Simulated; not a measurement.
# Cu4Ag4S4, r2SCAN: a self-consistent calculation at fixed positions

Program: an electronic-structure code (development build), plane waves with its own PAW datasets. The cell is strained, with displaced atoms. It was generated, and needn't be a real material.

## Input

Lengths are in Å, energies in eV and positions fractional. Keys for the starting density, mixing and convergence are left out.

```yaml
crystal:
  lattice:
    - [6.134314, 3.306902, -0.007727]
    - [2.040578, -3.299184, -0.004813]
    - [2.059176, 3.299002, -7.977146]
  atoms:
    - { symbol: Cu, position: [0.33695, 0.219805, 0.766465] }
    - { symbol: Cu, position: [0.835649, 0.73803, 0.750592] }
    - { symbol: Cu, position: [0.137545, 0.278435, 0.248456] }
    - { symbol: Cu, position: [0.644077, 0.796889, 0.260485] }
    - { symbol: Ag, position: [0.255548, 0.766197, 0.491676] }
    - { symbol: Ag, position: [0.748195, 0.26539, 0.50693] }
    - { symbol: Ag, position: [0.026373, 0.007859, 0.992046] }
    - { symbol: Ag, position: [0.514687, 0.467915, 0.990351] }
    - { symbol: S, position: [0.007527, 0.203825, 0.776967] }
    - { symbol: S, position: [0.505126, 0.705633, 0.752298] }
    - { symbol: S, position: [0.475713, 0.305575, 0.260129] }
    - { symbol: S, position: [0.966389, 0.820532, 0.269096] }
kpoints:
  mp_grid: { grid: [3, 5, 3], shift: [0.0, 0.0, 0.0] }
magnetization:
  spin_polarized: false
scf:
  occupations: { method: fermi_dirac }
  lower_state_search: "off"
hamiltonian:
  pseudopotentials: { kind: paw }
  xc: r2scan
basis:
  ecutwfc: 500
```

## Result

- Free energy: -60565.4909 eV per cell, -5047.1242 eV per atom (its zero depends on the PAW datasets)
- Energy extrapolated to zero smearing: -60565.4892 eV per cell
- Valence electrons: 176
- k-points at the start of the run: 23
- Spin: not polarised

Electrons near each atom are the smooth valence density's integral over a sphere (radii in Å: Cu 1.40, Ag 1.40, S 1.32). The spheres may overlap, only waves up to 11 Å⁻¹ are summed, and the values aren't ionic charges.

| Atom | Electrons |
|---|---|
| Cu 1 | 18.84 |
| Cu 2 | 18.62 |
| Cu 3 | 18.72 |
| Cu 4 | 18.74 |
| Ag 5 | 18.03 |
| Ag 6 | 18.09 |
| Ag 7 | 18.19 |
| Ag 8 | 18.01 |
| S 9 | 5.60 |
| S 10 | 5.57 |
| S 11 | 5.54 |
| S 12 | 5.58 |

Long-wave Fourier components of the smooth valence density, as the integral over the cell of the density times exp(-iG·r), in electrons:

| h k l | d, Å | Re | Im |
|---|---|---|---|
| 0 0 1 | 7.976 | 0.91 | 1.71 |
| 1 0 1 | 6.381 | 0.09 | -4.75 |
| 1 0 0 | 6.372 | -0.57 | -0.49 |
| 1 0 2 | 4.229 | 2.62 | -3.91 |
| 1 0 -1 | 4.220 | 1.76 | -2.85 |
| 0 0 2 | 3.988 | -19.8 | 11.6 |
| 0 1 0 | 3.765 | 4.28 | -3.95 |
| 0 1 -1 | 3.761 | -0.35 | -6.49 |
| 2 0 1 | 3.478 | -0.35 | -12.0 |
| 1 1 0 | 3.472 | 1.79 | -5.60 |
| 1 -1 1 | 3.301 | 86.2 | 1.61 |
| 2 0 2 | 3.191 | 6.98 | -1.86 |
| 1 1 1 | 3.187 | -14.6 | 2.33 |
| 2 0 0 | 3.186 | -9.67 | -7.33 |

This state isn't known to be the ground state.
